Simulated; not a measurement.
# Li3ErGe2Dy, a composed functional +U: a self-consistent calculation at fixed positions

Program: an electronic-structure code (development build), plane waves with its own PAW datasets. The cell is a crystal's, with a point defect. It was generated, and needn't be a real material.

## Input

Lengths are in Å, energies in eV and positions fractional. Keys for the starting density, mixing and convergence are left out.

```yaml
crystal:
  lattice:
    - [5.22591, 0.014097, 0.039515]
    - [-2.600746, 4.576108, -0.046323]
    - [-2.558159, 1.481291, 6.66623]
  atoms:
    - { symbol: Li, position: [0.782052, 0.226027, 0.342887] }
    - { symbol: Li, position: [0.170988, 0.757822, 0.610231] }
    - { symbol: Li, position: [0.91602, 0.041183, 0.783021] }
    - { symbol: Er, position: [0.037735, 0.957803, 0.208314] }
    - { symbol: Ge, position: [0.66503, 0.389228, 0.88953] }
    - { symbol: Ge, position: [0.376967, 0.649338, 0.103895] }
    - { symbol: Dy, position: [0.504455, 0.542472, 0.480602] }
kpoints:
  mp_grid: { grid: [4, 4, 3], shift: [0.5, 0.0, 0.0] }
magnetization:
  spin_polarized: false
scf:
  occupations: { method: fermi_dirac }
hamiltonian:
  pseudopotentials: { kind: paw }
  xc: { exchange: rpw86, correlation: lda }
  hubbard:
    projectors: all-electron-ortho-atomic
    sites:
      - { species: Dy, l: f, u_eff: 5.41 }
      - { species: Er, l: f, u_eff: 5.16 }
basis:
  ecutwfc: 420
```

## Result

- Free energy: -32323.5564 eV per cell, -4617.6509 eV per atom (its zero depends on the PAW datasets)
- Energy extrapolated to zero smearing: -32323.4767 eV per cell
- Valence electrons: 79
- k-points at the start of the run: 24
- Spin: not polarised

Electrons near each atom are the smooth valence density's integral over a sphere (radii in Å: Li 1.40, Er 1.40, Ge 1.40, Dy 1.40). The spheres may overlap, only waves up to 11 Å⁻¹ are summed, and the values aren't ionic charges.

| Atom | Electrons |
|---|---|
| Li 1 | 2.64 |
| Li 2 | 2.61 |
| Li 3 | 2.50 |
| Er 4 | 20.12 |
| Ge 5 | 12.72 |
| Ge 6 | 12.90 |
| Dy 7 | 18.15 |

Eigenvalues of the Hubbard occupation matrices (for one spin):

- Er 4 4f: 0.00 0.99 0.99 0.99 1.00 1.00 1.00
- Dy 7 4f: 0.00 0.00 0.98 0.98 0.99 1.00 1.00

Long-wave Fourier components of the smooth valence density, as its integral over the cell times exp(-iG·r), in electrons:

| h k l | d, Å | Re | Im |
|---|---|---|---|
| 0 0 1 | 6.694 | 4.50 | -18.9 |
| 0 1 0 | 4.479 | -11.3 | 10.2 |
| 1 0 0 | 4.445 | -9.31 | -0.40 |
| 1 -1 -1 | 4.400 | -17.3 | 10.2 |
| 1 -1 0 | 4.158 | 24.2 | -3.45 |
| 0 1 1 | 4.151 | 19.5 | -15.7 |
| 1 0 -1 | 4.133 | 20.9 | 11.2 |
| 0 1 -1 | 3.405 | -5.20 | 11.2 |
| 1 0 1 | 3.384 | -5.01 | -9.74 |
| 0 0 2 | 3.347 | 2.07 | -3.70 |
| 1 -1 -2 | 3.332 | -13.7 | 12.1 |
| 1 -1 1 | 3.034 | -3.43 | -16.3 |
| 0 1 2 | 3.003 | -10.3 | -8.66 |
| 1 0 -2 | 3.000 | -8.62 | 9.46 |

This state isn't known to be the ground state.
